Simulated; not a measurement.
# Cd4Au2, PBE: a self-consistent calculation at fixed positions

Program: an electronic-structure code (development build), plane waves with its own PAW datasets. The cell is a known structure type with other elements put in, at an estimated volume. It was generated, and needn't be a real material.

## Input

Lengths are in Å, energies in eV and positions fractional. Keys for the starting density, mixing and convergence are left out.

```yaml
crystal:
  lattice:
    - [0.0, 0.0, 5.384612]
    - [3.486905, -3.486905, 2.692306]
    - [3.486905, 3.486905, -2.692306]
  atoms:
    - { symbol: Cd, position: [0.658, 0.5, 0.816] }
    - { symbol: Cd, position: [0.158, 0.184, 0.5] }
    - { symbol: Cd, position: [0.342, 0.5, 0.184] }
    - { symbol: Cd, position: [0.842, 0.816, 0.5] }
    - { symbol: Au, position: [0.25, 0.0, 0.0] }
    - { symbol: Au, position: [0.75, 0.0, 0.0] }
kpoints:
  mp_grid: { grid: [4, 4, 4], shift: [0.0, 0.5, 0.5] }
magnetization:
  spin_polarized: false
scf:
  occupations: { method: fermi_dirac }
  lower_state_search: "off"
hamiltonian:
  pseudopotentials: { kind: paw }
  xc: pbe
basis:
  ecutwfc: 420
```

## Result

- Free energy: -59317.1032 eV per cell, -9886.1839 eV per atom (its zero depends on the PAW datasets)
- Energy extrapolated to zero smearing: -59317.0522 eV per cell
- Valence electrons: 118
- k-points at the start of the run: 11
- Spin: not polarised

Electrons near each atom are the smooth valence density's integral over a sphere (radii in Å: Cd 1.40, Au 1.40). The spheres may overlap, only waves up to 11 Å⁻¹ are summed, and the values aren't ionic charges.

| Atom | Electrons |
|---|---|
| Cd 1 | 18.66 |
| Cd 2 | 18.66 |
| Cd 3 | 18.66 |
| Cd 4 | 18.66 |
| Au 5 | 17.90 |
| Au 6 | 17.90 |

Long-wave Fourier components of the smooth valence density, as its integral over the cell times exp(-iG·r), in electrons:

| h k l | d, Å | Re | Im |
|---|---|---|---|
| 0 0 1 | 4.931 | 11.2 | 0.00 |
| 0 1 0 | 4.931 | 11.2 | 0.00 |
| 0 1 1 | 3.487 | 2.65 | 0.00 |
| 0 1 -1 | 3.487 | 2.65 | 0.00 |
| 1 0 1 | 2.699 | -38.1 | 0.00 |
| 1 0 -2 | 2.699 | 38.1 | 0.00 |
| 1 1 1 | 2.699 | 38.1 | 0.00 |
| 1 1 -2 | 2.699 | -38.1 | 0.00 |
| 1 2 0 | 2.699 | -38.1 | 0.00 |
| 1 2 -1 | 2.699 | 38.1 | 0.00 |
| 1 -1 0 | 2.699 | 38.1 | 0.00 |
| 1 -1 -1 | 2.699 | -38.1 | 0.00 |
| 2 1 -1 | 2.692 | 28.7 | 0.00 |
| 0 0 2 | 2.466 | 26.4 | 0.00 |

This state isn't known to be the ground state.
